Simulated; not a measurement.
# NaBiCs2Cl6, r2SCAN: a self-consistent calculation at fixed positions

Program: an electronic-structure code (development build), plane waves with its own PAW datasets. The cell is strained, with displaced atoms. It was generated, and needn't be a real material.

## Input

Lengths are in Å, energies in eV and positions fractional. Keys for the starting density, mixing and convergence are left out.

```yaml
crystal:
  lattice:
    - [-0.019136, 5.461308, 5.434463]
    - [5.440872, -0.023585, 5.438912]
    - [5.412829, 5.437714, 0.004458]
  atoms:
    - { symbol: Na, position: [0.019021, 0.033965, 0.998787] }
    - { symbol: Bi, position: [0.488961, 0.518492, 0.481944] }
    - { symbol: Cs, position: [0.206977, 0.274368, 0.24682] }
    - { symbol: Cs, position: [0.748752, 0.686859, 0.799272] }
    - { symbol: Cl, position: [0.712088, 0.269968, 0.250839] }
    - { symbol: Cl, position: [0.255878, 0.785055, 0.271622] }
    - { symbol: Cl, position: [0.235224, 0.81068, 0.779759] }
    - { symbol: Cl, position: [0.781922, 0.188005, 0.734807] }
    - { symbol: Cl, position: [0.283832, 0.281899, 0.670203] }
    - { symbol: Cl, position: [0.76, 0.74381, 0.269698] }
kpoints:
  mp_grid: { grid: [3, 3, 3], shift: [0.0, 0.5, 0.0] }
magnetization:
  spin_polarized: false
scf:
  occupations: { method: fermi_dirac }
  lower_state_search: "off"
hamiltonian:
  pseudopotentials: { kind: paw }
  xc: r2scan
basis:
  ecutwfc: 500
```

## Result

- Free energy: -31789.9148 eV per cell, -3178.9915 eV per atom (its zero depends on the PAW datasets)
- Energy extrapolated to zero smearing: -31789.9148 eV per cell
- Valence electrons: 84
- k-points at the start of the run: 14
- Spin: not polarised

Electrons near each atom are the smooth valence density's integral over a sphere (radii in Å: Na 1.40, Bi 1.40, Cs 1.40, Cl 1.28). The spheres may overlap, only waves up to 11 Å⁻¹ are summed, and the values aren't ionic charges.

| Atom | Electrons |
|---|---|
| Na 1 | 8.34 |
| Bi 2 | 12.67 |
| Cs 3 | 6.67 |
| Cs 4 | 6.67 |
| Cl 5 | 6.24 |
| Cl 6 | 6.28 |
| Cl 7 | 6.22 |
| Cl 8 | 6.20 |
| Cl 9 | 6.30 |
| Cl 10 | 6.22 |

Long-wave Fourier components of the smooth valence density, as the integral over the cell of the density times exp(-iG·r), in electrons:

| h k l | d, Å | Re | Im |
|---|---|---|---|
| 0 1 0 | 6.308 | -4.22 | -0.59 |
| 1 0 0 | 6.301 | -3.35 | -1.59 |
| 1 1 1 | 6.271 | -4.06 | -3.51 |
| 0 0 1 | 6.265 | -6.01 | -2.24 |
| 1 0 1 | 5.461 | 18.8 | 4.26 |
| 0 1 1 | 5.436 | 18.4 | 4.54 |
| 1 1 0 | 5.434 | 19.0 | -5.17 |
| 1 -1 0 | 3.870 | 17.1 | 0.00 |
| 2 1 1 | 3.852 | 15.2 | 3.31 |
| 0 1 -1 | 3.852 | 16.1 | -1.85 |
| 1 2 1 | 3.846 | 14.5 | 2.87 |
| 1 0 -1 | 3.840 | 17.1 | 0.56 |
| 1 1 2 | 3.836 | 16.7 | 3.61 |
| 1 -1 1 | 3.299 | -2.67 | -2.39 |

This state isn't known to be the ground state.
